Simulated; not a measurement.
# O4Rh2, PBE: a self-consistent calculation at fixed positions

Program: an electronic-structure code (development build), plane waves with its own PAW datasets. The cell is a known structure type with other elements put in, at an estimated volume. It was generated, and needn't be a real material. It carries a charge of +2 e.

## Input

Lengths are in Å, energies in eV and positions fractional. Keys for the starting density, mixing and convergence are left out.

```yaml
crystal:
  lattice:
    - [2.98614333, 0.0, 0.0]
    - [-1.49307167, 2.58607739, 0.0]
    - [0.0, 0.0, 8.01635126]
  atoms:
    - { symbol: O, position: [0.3333, 0.6667, 0.125] }
    - { symbol: O, position: [0.3333, 0.6667, 0.625] }
    - { symbol: O, position: [0.6667, 0.3333, 0.375] }
    - { symbol: O, position: [0.6667, 0.3333, 0.875] }
    - { symbol: Rh, position: [0.0, 0.0, 0.0] }
    - { symbol: Rh, position: [0.0, 0.0, 0.5] }
kpoints:
  mp_grid: { grid: [7, 7, 3], shift: [0.0, 0.0, 0.5] }
magnetization:
  spin_polarized: true
  magnetic_field: 171.49
scf:
  occupations: { method: fermi_dirac }
hamiltonian:
  pseudopotentials: { kind: paw }
  xc: pbe
total_charge: 2
basis:
  ecutwfc: 420
```

## Result

- Free energy: -15092.7176 eV per cell, -2515.4529 eV per atom (its zero depends on the PAW datasets)
- Energy extrapolated to zero smearing: -15092.6293 eV per cell
- Valence electrons: 56
- k-points at the start of the run: 44
- Spin: collinear
- Total spin moment of the cell: about 0.2 μB

Electrons near each atom are the smooth valence density's integral over a sphere (radii in Å: O 0.95, Rh 1.40). The spheres may overlap, only waves up to 11 Å⁻¹ are summed, and the values aren't ionic charges. The spin moments are the program's own, from other spheres that don't overlap.

| Atom | Electrons | Spin moment, μB |
|---|---|---|
| O 1 | 5.47 | 0.01 |
| O 2 | 5.47 | 0.01 |
| O 3 | 5.47 | 0.01 |
| O 4 | 5.47 | 0.01 |
| Rh 5 | 16.47 | 0.05 |
| Rh 6 | 16.47 | 0.05 |

Long-wave Fourier components of the smooth valence density, as the integral over the cell of the density times exp(-iG·r), in electrons:

| h k l | d, Å | Re | Im |
|---|---|---|---|
| 0 0 2 | 4.008 | 25.0 | 0.00 |
| 0 1 0 | 2.586 | 10.5 | 0.00 |
| 1 0 0 | 2.586 | 10.5 | 0.00 |
| 1 -1 0 | 2.586 | 10.5 | 0.00 |
| 0 1 2 | 2.173 | 26.0 | 0.00 |
| 0 1 -2 | 2.173 | 3.66 | 0.00 |
| 1 0 2 | 2.173 | 3.66 | 0.00 |
| 1 0 -2 | 2.173 | 26.0 | 0.00 |
| 1 -1 2 | 2.173 | 26.0 | 0.00 |
| 1 -1 -2 | 2.173 | 3.66 | 0.00 |
| 0 0 4 | 2.004 | 1.72 | 0.00 |
| 0 1 4 | 1.584 | 12.6 | 0.00 |
| 0 1 -4 | 1.584 | 12.5 | 0.00 |
| 1 0 4 | 1.584 | 12.5 | 0.00 |

This state isn't known to be the ground state.
